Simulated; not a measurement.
# Hg5Ba, HSE06: a self-consistent calculation at fixed positions

Program: an electronic-structure code (development build), plane waves with its own PAW datasets. The cell is a known structure type with other elements put in, then strained and with its atoms displaced. It was generated, and needn't be a real material.

## Input

Lengths are in Å, energies in eV and positions fractional. Keys for the starting density, mixing and convergence are left out.

```yaml
crystal:
  lattice:
    - [5.981773, -0.00144, 0.0408]
    - [-2.992134, 5.330082, -0.025517]
    - [0.032249, -0.00467, 4.825366]
  atoms:
    - { symbol: Hg, position: [0.391541, 0.73914, 0.964763] }
    - { symbol: Hg, position: [0.705924, 0.320218, 0.015164] }
    - { symbol: Hg, position: [0.571289, 0.999916, 0.510553] }
    - { symbol: Hg, position: [0.515558, 0.50292, 0.567353] }
    - { symbol: Hg, position: [0.996673, 0.52548, 0.512374] }
    - { symbol: Ba, position: [0.054637, 0.025188, 0.014358] }
kpoints:
  mp_grid: { grid: [2, 2, 2], shift: [0, 0, 0] }
magnetization:
  spin_polarized: false
scf:
  occupations: { method: methfessel_paxton, width: 0.1541 }
hamiltonian:
  pseudopotentials: { kind: paw }
  xc: hse06
basis:
  ecutwfc: 420
```

## Result

The hybrid ran on the mesh above. Its free energy and density were then corrected to a 4×4×4 mesh, by adding the change that a PBE run showed between the two meshes.

- Free energy: -75038.6287 eV per cell, -12506.4381 eV per atom (its zero depends on the PAW datasets)
- Valence electrons: 110
- k-points at the start of the run: 8
- Spin: not polarised

Electrons near each atom are the smooth valence density's integral over a sphere (radii in Å: Hg 1.40, Ba 1.40). The spheres may overlap, only waves up to 11 Å⁻¹ are summed, and the values aren't ionic charges.

| Atom | Electrons |
|---|---|
| Hg 1 | 18.72 |
| Hg 2 | 18.65 |
| Hg 3 | 18.70 |
| Hg 4 | 18.65 |
| Hg 5 | 18.63 |
| Ba 6 | 7.36 |

Long-wave Fourier components of the smooth valence density, as its integral over the cell times exp(-iG·r), in electrons:

| h k l | d, Å | Re | Im |
|---|---|---|---|
| 0 1 0 | 5.329 | -18.6 | 3.57 |
| 1 -1 0 | 5.217 | -31.0 | 4.43 |
| 1 0 0 | 5.215 | -26.7 | 12.7 |
| 0 0 1 | 4.825 | -9.28 | 10.6 |
| 0 1 -1 | 3.580 | 14.8 | 3.87 |
| 0 1 1 | 3.573 | 5.48 | -8.17 |
| 1 -1 1 | 3.565 | -3.73 | 1.36 |
| 1 0 1 | 3.561 | 3.14 | -12.3 |
| 1 0 -1 | 3.523 | -1.14 | 3.61 |
| 1 -1 -1 | 3.520 | 2.68 | -4.08 |
| 1 -2 0 | 3.055 | 13.8 | 12.0 |
| 1 1 0 | 3.054 | 12.8 | -7.17 |
| 2 -1 0 | 2.991 | 8.59 | -21.9 |
| 0 2 0 | 2.665 | 17.3 | 2.39 |

This state isn't known to be the ground state.
